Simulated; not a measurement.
# WSr2O6Co, PBE +U: a self-consistent calculation at fixed positions

Program: an electronic-structure code (development build), plane waves with its own PAW datasets. The cell is strained, with displaced atoms. It was generated, and needn't be a real material.

## Input

Lengths are in Å, energies in eV and positions fractional. Keys for the starting density, mixing and convergence are left out.

```yaml
crystal:
  lattice:
    - [-0.007722, 4.087241, 4.090352]
    - [4.092421, -0.02446, 4.107091]
    - [4.04198, 4.053539, 0.025981]
  atoms:
    - { symbol: W, position: [0.9761, 0.990956, 0.048264] }
    - { symbol: Sr, position: [0.283558, 0.244464, 0.256748] }
    - { symbol: Sr, position: [0.707469, 0.717444, 0.822552] }
    - { symbol: O, position: [0.731671, 0.253706, 0.307715] }
    - { symbol: O, position: [0.308352, 0.734823, 0.231196] }
    - { symbol: O, position: [0.239553, 0.773105, 0.737908] }
    - { symbol: O, position: [0.735577, 0.262079, 0.74973] }
    - { symbol: O, position: [0.306362, 0.262011, 0.713124] }
    - { symbol: O, position: [0.779637, 0.761909, 0.205946] }
    - { symbol: Co, position: [0.472599, 0.520543, 0.504801] }
kpoints:
  mp_grid: { grid: [4, 4, 4], shift: [0.0, 0.0, 0.5] }
magnetization:
  spin_polarized: true
scf:
  occupations: { method: fermi_dirac }
hamiltonian:
  pseudopotentials: { kind: paw }
  xc: pbe
  hubbard:
    projectors: all-electron-ortho-atomic
    sites: [{ species: Co, l: d, u_eff: 1.52 }]
basis:
  ecutwfc: 420
```

## Result

- Free energy: -26006.9674 eV per cell, -2600.6967 eV per atom (its zero depends on the PAW datasets)
- Energy extrapolated to zero smearing: -26006.9418 eV per cell
- Valence electrons: 87
- k-points at the start of the run: 32
- Spin: collinear
- Total spin moment of the cell: about 3.0 μB

Electrons near each atom are the smooth valence density's integral over a sphere (radii in Å: W 1.40, Sr 1.40, O 0.95, Co 1.39). The spheres may overlap, only waves up to 11 Å⁻¹ are summed, and the values aren't ionic charges. The spin moments are the program's own, from other spheres that don't overlap.

| Atom | Electrons | Spin moment, μB |
|---|---|---|
| W 1 | 12.62 | 0.06 |
| Sr 2 | 7.98 | 0.00 |
| Sr 3 | 8.07 | 0.00 |
| O 4 | 5.62 | 0.04 |
| O 5 | 5.72 | 0.04 |
| O 6 | 5.62 | 0.06 |
| O 7 | 5.58 | 0.02 |
| O 8 | 5.66 | 0.11 |
| O 9 | 5.78 | 0.02 |
| Co 10 | 17.69 | 2.17 |

Eigenvalues of the Hubbard occupation matrices (spin up; spin down):

- Co 10 3d: 0.92 0.93 0.98 0.99 0.99; 0.16 0.22 0.26 0.88 0.92

Long-wave Fourier components of the smooth valence density, as its integral over the cell times exp(-iG·r), in electrons:

| h k l | d, Å | Re | Im |
|---|---|---|---|
| 0 1 0 | 4.746 | -5.73 | 2.15 |
| 1 0 0 | 4.720 | -11.2 | -0.64 |
| 1 1 1 | 4.708 | -6.36 | -1.02 |
| 0 0 1 | 4.668 | -3.62 | -2.58 |
| 1 1 0 | 4.086 | 22.4 | 3.02 |
| 1 0 1 | 4.082 | 21.2 | 3.44 |
| 0 1 1 | 4.071 | 21.1 | 2.00 |
| 1 -1 0 | 2.903 | 18.9 | 1.50 |
| 1 2 1 | 2.899 | 19.3 | 1.36 |
| 2 1 1 | 2.891 | 19.5 | 6.45 |
| 0 1 -1 | 2.884 | 17.7 | 8.07 |
| 1 0 -1 | 2.869 | 18.0 | 8.41 |
| 1 1 2 | 2.862 | 18.4 | -2.11 |
| 0 2 1 | 2.472 | -6.75 | 1.80 |

This state isn't known to be the ground state.
